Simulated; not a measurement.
# Cl12Ru4, r2SCAN: a self-consistent calculation at fixed positions

Program: an electronic-structure code (development build), plane waves with its own PAW datasets. The cell is strained, with displaced atoms. It was generated, and needn't be a real material.

## Input

Lengths are in Å, energies in eV and positions fractional. Keys for the starting density, mixing and convergence are left out.

```yaml
crystal:
  lattice:
    - [11.00109, -0.060218, -0.125342]
    - [-0.032079, 5.784389, -0.03133]
    - [-0.072366, -0.033955, 6.195969]
  atoms:
    - { symbol: Cl, position: [0.580132, 0.274661, 0.582] }
    - { symbol: Cl, position: [0.88161, 0.27938, 0.58457] }
    - { symbol: Cl, position: [0.101919, 0.747813, 0.389164] }
    - { symbol: Cl, position: [0.402865, 0.760066, 0.42346] }
    - { symbol: Ru, position: [0.239892, 0.988026, 0.265881] }
    - { symbol: Ru, position: [0.240842, 0.474993, 0.235227] }
    - { symbol: Ru, position: [0.738517, 0.005415, 0.723077] }
    - { symbol: Ru, position: [0.764783, 0.557047, 0.738465] }
    - { symbol: Cl, position: [0.41753, 0.304672, 0.105571] }
    - { symbol: Cl, position: [0.091202, 0.270155, 0.098711] }
    - { symbol: Cl, position: [0.895896, 0.771889, 0.905549] }
    - { symbol: Cl, position: [0.608624, 0.743095, 0.934573] }
    - { symbol: Cl, position: [0.258092, 0.242479, 0.570295] }
    - { symbol: Cl, position: [0.747866, 0.725952, 0.422589] }
    - { symbol: Cl, position: [0.259761, 0.772984, 0.894736] }
    - { symbol: Cl, position: [0.781595, 0.279936, 0.066067] }
kpoints:
  mp_grid: { grid: [2, 3, 3], shift: [0.5, 0.0, 0.5] }
magnetization:
  spin_polarized: false
scf:
  occupations: { method: gaussian, width: 0.013 }
  lower_state_search: "off"
hamiltonian:
  pseudopotentials: { kind: paw }
  xc: r2scan
basis:
  ecutwfc: 500
```

## Result

- Free energy: -36573.4314 eV per cell, -2285.8395 eV per atom (its zero depends on the PAW datasets)
- Energy extrapolated to zero smearing: -36573.4308 eV per cell
- Valence electrons: 148
- k-points at the start of the run: 9
- Spin: not polarised

Electrons near each atom are the smooth valence density's integral over a sphere (radii in Å: Cl 1.28, Ru 1.40). The spheres may overlap, only waves up to 11 Å⁻¹ are summed, and the values aren't ionic charges.

| Atom | Electrons |
|---|---|
| Cl 1 | 6.13 |
| Cl 2 | 6.30 |
| Cl 3 | 6.32 |
| Cl 4 | 6.15 |
| Ru 5 | 14.98 |
| Ru 6 | 15.07 |
| Ru 7 | 14.88 |
| Ru 8 | 15.42 |
| Cl 9 | 6.16 |
| Cl 10 | 6.31 |
| Cl 11 | 6.36 |
| Cl 12 | 6.18 |
| Cl 13 | 6.17 |
| Cl 14 | 6.29 |
| Cl 15 | 6.10 |
| Cl 16 | 6.13 |

Long-wave Fourier components of the smooth valence density, as the integral over the cell of the density times exp(-iG·r), in electrons:

| h k l | d, Å | Re | Im |
|---|---|---|---|
| 1 0 0 | 10.998 | 1.41 | 1.06 |
| 0 0 1 | 6.194 | -4.10 | -1.04 |
| 0 1 0 | 5.784 | -3.64 | 3.62 |
| 2 0 0 | 5.499 | -60.2 | 1.00 |
| 1 0 -1 | 5.452 | 58.1 | 0.90 |
| 1 0 1 | 5.345 | -53.3 | -3.30 |
| 1 -1 0 | 5.143 | 4.12 | -1.70 |
| 1 1 0 | 5.096 | -5.64 | -1.90 |
| 0 1 -1 | 4.251 | 1.99 | -2.20 |
| 0 1 1 | 4.204 | -9.21 | 2.76 |
| 2 0 -1 | 4.161 | 9.25 | 2.65 |
| 2 0 1 | 4.066 | -1.29 | -2.15 |
| 2 -1 0 | 4.008 | -2.86 | 1.06 |
| 1 1 -1 | 3.975 | 0.45 | 4.60 |

This state isn't known to be the ground state.
